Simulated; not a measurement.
# K3Br3, a composed functional: a self-consistent calculation at fixed positions

Program: an electronic-structure code (development build), plane waves with its own PAW datasets. The cell is a known structure type with other elements put in, at an estimated volume, with no exact symmetry. It was generated, and needn't be a real material.

## Input

Lengths are in Å, energies in eV and positions fractional. Keys for the starting density, mixing and convergence are left out.

```yaml
crystal:
  lattice:
    - [2.35731307, 4.01657045, -0.01860435]
    - [-4.65704328, -0.03325723, 0.05580311]
    - [-0.15334241, 0.02949975, 12.48577805]
  atoms:
    - { symbol: K, position: [0.98839, 0.96074, 0.43727] }
    - { symbol: K, position: [0.948488, 0.983783, 0.768278] }
    - { symbol: K, position: [0.002517, 0.008472, 0.085396] }
    - { symbol: Br, position: [0.642304, 0.263267, 0.606923] }
    - { symbol: Br, position: [0.709721, 0.297973, 0.936411] }
    - { symbol: Br, position: [0.643213, 0.313581, 0.262734] }
kpoints:
  mp_grid: { grid: [5, 5, 2], shift: [0.0, 0.5, 0.5] }
magnetization:
  spin_polarized: false
scf:
  occupations: { method: fermi_dirac }
  lower_state_search: "off"
hamiltonian:
  pseudopotentials: { kind: paw }
  xc:
    exchange: { pbe: { weight: 1.0, kappa: 0.71, mu: 0.1333 } }
    correlation: pbesol
basis:
  ecutwfc: 420
```

## Result

- Free energy: -12789.3012 eV per cell, -2131.5502 eV per atom (its zero depends on the PAW datasets)
- Energy extrapolated to zero smearing: -12789.3012 eV per cell
- Valence electrons: 48
- k-points at the start of the run: 25
- Spin: not polarised

Electrons near each atom are the smooth valence density's integral over a sphere (radii in Å: K 1.40, Br 1.40). The spheres may overlap, only waves up to 11 Å⁻¹ are summed, and the values aren't ionic charges.

| Atom | Electrons |
|---|---|
| K 1 | 7.80 |
| K 2 | 7.82 |
| K 3 | 7.82 |
| Br 4 | 6.08 |
| Br 5 | 6.10 |
| Br 6 | 6.06 |

Long-wave Fourier components of the smooth valence density, as its integral over the cell times exp(-iG·r), in electrons:

| h k l | d, Å | Re | Im |
|---|---|---|---|
| 0 0 1 | 12.483 | 0.83 | 0.91 |
| 0 0 2 | 6.242 | 1.13 | -0.16 |
| 0 0 3 | 4.161 | -0.04 | -5.28 |
| 1 -1 0 | 4.049 | 9.37 | -8.82 |
| 1 0 0 | 4.000 | 11.8 | 13.5 |
| 0 1 0 | 3.999 | 15.1 | -10.8 |
| 1 -1 -1 | 3.873 | 2.26 | 2.67 |
| 0 1 1 | 3.834 | -0.16 | -0.11 |
| 1 -1 1 | 3.831 | -3.00 | 1.04 |
| 1 0 1 | 3.814 | -0.56 | 1.50 |
| 1 0 -1 | 3.803 | 3.72 | -0.20 |
| 0 1 -1 | 3.783 | -0.37 | -3.22 |
| 1 -1 -2 | 3.426 | 0.19 | -0.85 |
| 0 1 2 | 3.403 | -0.20 | -0.17 |

This state isn't known to be the ground state.
